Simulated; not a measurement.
# MoIr3, a composed functional: a self-consistent calculation at fixed positions

Program: an electronic-structure code (development build), plane waves with its own PAW datasets. The cell is a known structure type with other elements put in, at an estimated volume. It was generated, and needn't be a real material.

## Input

Lengths are in Å, energies in eV and positions fractional. Keys for the starting density, mixing and convergence are left out.

```yaml
crystal:
  lattice:
    - [3.8832606, 0.0, 0.0]
    - [0.0, 3.8832606, 0.0]
    - [0.0, 0.0, 3.8832606]
  atoms:
    - { symbol: Mo, position: [0.0, 0.0, 0.0], spin: 2.0 }
    - { symbol: Ir, position: [0.0, 0.5, 0.5], spin: -1.0 }
    - { symbol: Ir, position: [0.5, 0.0, 0.5], spin: 1.0 }
    - { symbol: Ir, position: [0.5, 0.5, 0.0], spin: -1.0 }
kpoints:
  mp_grid: { grid: [5, 5, 5], shift: [0, 0, 0] }
magnetization:
  spin_polarized: true
scf:
  occupations: { method: fermi_dirac }
hamiltonian:
  pseudopotentials: { kind: paw }
  xc: { preset: r2scan0, exx: 0.339 }
basis:
  ecutwfc: 500
```

## Result

- Free energy: -40797.3775 eV per cell, -10199.3444 eV per atom (its zero depends on the PAW datasets)
- Energy extrapolated to zero smearing: -40797.3735 eV per cell
- Valence electrons: 65
- k-points at the start of the run: 18
- Spin: collinear
- Total spin moment of the cell: about 1.1 μB

Electrons near each atom are the smooth valence density's integral over a sphere (radii in Å: Mo 1.40, Ir 1.40). The spheres may overlap, only waves up to 11 Å⁻¹ are summed, and the values aren't ionic charges. The spin moments are the program's own, from other spheres that don't overlap.

| Atom | Electrons | Spin moment, μB |
|---|---|---|
| Mo 1 | 12.69 | 1.14 |
| Ir 2 | 16.22 | -0.09 |
| Ir 3 | 16.22 | -0.04 |
| Ir 4 | 16.22 | -0.09 |

Long-wave Fourier components of the smooth valence density, as its integral over the cell times exp(-iG·r), in electrons:

| h k l | d, Å | Re | Im |
|---|---|---|---|
| 0 0 1 | 3.883 | -2.68 | 0.00 |
| 0 1 0 | 3.883 | -2.66 | 0.00 |
| 1 0 0 | 3.883 | -2.68 | 0.00 |
| 0 1 1 | 2.746 | -2.17 | 0.00 |
| 0 1 -1 | 2.746 | -2.17 | 0.00 |
| 1 0 1 | 2.746 | -2.18 | 0.00 |
| 1 0 -1 | 2.746 | -2.18 | 0.00 |
| 1 1 0 | 2.746 | -2.17 | 0.00 |
| 1 -1 0 | 2.746 | -2.17 | 0.00 |
| 1 1 1 | 2.242 | 25.7 | 0.00 |
| 1 1 -1 | 2.242 | 25.7 | 0.00 |
| 1 -1 1 | 2.242 | 25.7 | 0.00 |
| 1 -1 -1 | 2.242 | 25.7 | 0.00 |
| 0 0 2 | 1.942 | 20.0 | 0.00 |

This state isn't known to be the ground state.
